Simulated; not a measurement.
# Cl6Cu2Cs2, PBE: a self-consistent calculation at fixed positions

Program: an electronic-structure code (development build), plane waves with its own PAW datasets. The cell is a known structure type with other elements put in, at an estimated volume. It was generated, and needn't be a real material.

## Input

Lengths are in Å, energies in eV and positions fractional. Keys for the starting density, mixing and convergence are left out.

```yaml
crystal:
  lattice:
    - [3.62443002, 6.27769605, 0.0]
    - [-3.62443002, 6.27769605, 0.0]
    - [0.0, 0.0, 6.21521919]
  atoms:
    - { symbol: Cl, position: [0.1614, 0.6772, 0.2715] }
    - { symbol: Cl, position: [0.3228, 0.8386, 0.7715] }
    - { symbol: Cl, position: [0.1614, 0.1614, 0.2715] }
    - { symbol: Cl, position: [0.8386, 0.3228, 0.7715] }
    - { symbol: Cl, position: [0.6772, 0.1614, 0.2715] }
    - { symbol: Cl, position: [0.8386, 0.8386, 0.7715] }
    - { symbol: Cu, position: [0.0, 0.0, 0.9954] }
    - { symbol: Cu, position: [0.0, 0.0, 0.4954] }
    - { symbol: Cs, position: [0.3333, 0.3334, 0.75] }
    - { symbol: Cs, position: [0.6666, 0.6667, 0.25] }
kpoints:
  mp_grid: { grid: [3, 3, 3], shift: [0.0, 0.0, 0.5] }
magnetization:
  spin_polarized: true
  magnetic_field: -30.38
scf:
  occupations: { method: fermi_dirac }
hamiltonian:
  pseudopotentials: { kind: paw }
  xc: pbe
basis:
  ecutwfc: 420
```

## Result

- Free energy: -31079.7864 eV per cell, -3107.9786 eV per atom (its zero depends on the PAW datasets)
- Energy extrapolated to zero smearing: -31079.6684 eV per cell
- Valence electrons: 98
- k-points at the start of the run: 10
- Spin: collinear
- Total spin moment of the cell: about -1.9 μB

Electrons near each atom are the smooth valence density's integral over a sphere (radii in Å: Cl 1.28, Cu 1.40, Cs 1.40). The spheres may overlap, only waves up to 11 Å⁻¹ are summed, and the values aren't ionic charges. The spin moments are the program's own, from other spheres that don't overlap.

| Atom | Electrons | Spin moment, μB |
|---|---|---|
| Cl 1 | 6.17 | -0.12 |
| Cl 2 | 6.17 | -0.12 |
| Cl 3 | 6.17 | -0.12 |
| Cl 4 | 6.17 | -0.12 |
| Cl 5 | 6.17 | -0.12 |
| Cl 6 | 6.17 | -0.12 |
| Cu 7 | 18.11 | -0.51 |
| Cu 8 | 18.11 | -0.51 |
| Cs 9 | 6.67 | 0.00 |
| Cs 10 | 6.67 | 0.00 |

Long-wave Fourier components of the smooth valence density, as its integral over the cell times exp(-iG·r), in electrons:

| h k l | d, Å | Re | Im |
|---|---|---|---|
| 0 1 0 | 6.278 | 35.9 | 0.00 |
| 1 0 0 | 6.278 | 35.9 | 0.00 |
| 1 1 0 | 6.278 | 35.9 | 0.00 |
| 0 1 1 | 4.417 | 0.85 | 1.12 |
| 0 1 -1 | 4.417 | -0.85 | 1.13 |
| 1 0 1 | 4.417 | 0.85 | 1.13 |
| 1 0 -1 | 4.417 | -0.85 | 1.12 |
| 1 1 1 | 4.417 | -0.85 | -1.12 |
| 1 1 -1 | 4.417 | 0.85 | -1.12 |
| 1 -1 0 | 3.624 | 30.4 | 0.01 |
| 1 2 0 | 3.624 | 30.4 | 0.00 |
| 2 1 0 | 3.624 | 30.4 | 0.00 |
| 0 2 0 | 3.139 | 15.0 | 0.00 |
| 2 0 0 | 3.139 | 15.0 | 0.00 |

This state isn't known to be the ground state.
